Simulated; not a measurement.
# Zn2Pd2, PBEsol: a self-consistent calculation at fixed positions

Program: an electronic-structure code (development build), plane waves with its own PAW datasets. The cell is a known structure type with other elements put in, at an estimated volume. It was generated, and needn't be a real material.

## Input

Lengths are in Å, energies in eV and positions fractional. Keys for the starting density, mixing and convergence are left out.

```yaml
crystal:
  lattice:
    - [3.806366, 0.0, 0.0]
    - [0.0, 3.806366, 0.0]
    - [0.0, 0.0, 3.279604]
  atoms:
    - { symbol: Zn, position: [0.0, 0.0, 0.0] }
    - { symbol: Pd, position: [0.0, 0.5, 0.5] }
    - { symbol: Pd, position: [0.5, 0.0, 0.5] }
    - { symbol: Zn, position: [0.5, 0.5, 0.0] }
kpoints:
  mp_grid: { grid: [5, 5, 6], shift: [0.0, 0.0, 0.0] }
magnetization:
  spin_polarized: false
scf:
  occupations: { method: fermi_dirac }
  lower_state_search: "off"
hamiltonian:
  pseudopotentials: { kind: paw }
  xc: pbesol
basis:
  ecutwfc: 420
```

## Result

- Free energy: -20376.7626 eV per cell, -5094.1906 eV per atom (its zero depends on the PAW datasets)
- Energy extrapolated to zero smearing: -20376.7518 eV per cell
- Valence electrons: 60
- k-points at the start of the run: 24
- Spin: not polarised

Electrons near each atom are the smooth valence density's integral over a sphere (radii in Å: Zn 1.40, Pd 1.40). The spheres may overlap, only waves up to 11 Å⁻¹ are summed, and the values aren't ionic charges.

| Atom | Electrons |
|---|---|
| Zn 1 | 12.04 |
| Pd 2 | 17.80 |
| Pd 3 | 17.80 |
| Zn 4 | 12.04 |

Long-wave Fourier components of the smooth valence density, as its integral over the cell times exp(-iG·r), in electrons:

| h k l | d, Å | Re | Im |
|---|---|---|---|
| 0 0 1 | 3.280 | -7.22 | 0.00 |
| 1 1 0 | 2.692 | -5.35 | 0.00 |
| 1 -1 0 | 2.692 | -5.35 | 0.00 |
| 1 1 1 | 2.081 | 28.7 | 0.00 |
| 1 1 -1 | 2.081 | 28.7 | 0.00 |
| 1 -1 1 | 2.081 | 28.7 | 0.00 |
| 1 -1 -1 | 2.081 | 28.7 | 0.00 |
| 0 2 0 | 1.903 | 25.8 | 0.00 |
| 2 0 0 | 1.903 | 25.8 | 0.00 |
| 0 2 1 | 1.646 | 0.21 | 0.00 |
| 0 2 -1 | 1.646 | 0.21 | 0.00 |
| 2 0 1 | 1.646 | 0.21 | 0.00 |
| 2 0 -1 | 1.646 | 0.21 | 0.00 |
| 0 0 2 | 1.640 | 20.9 | 0.00 |

This state isn't known to be the ground state.
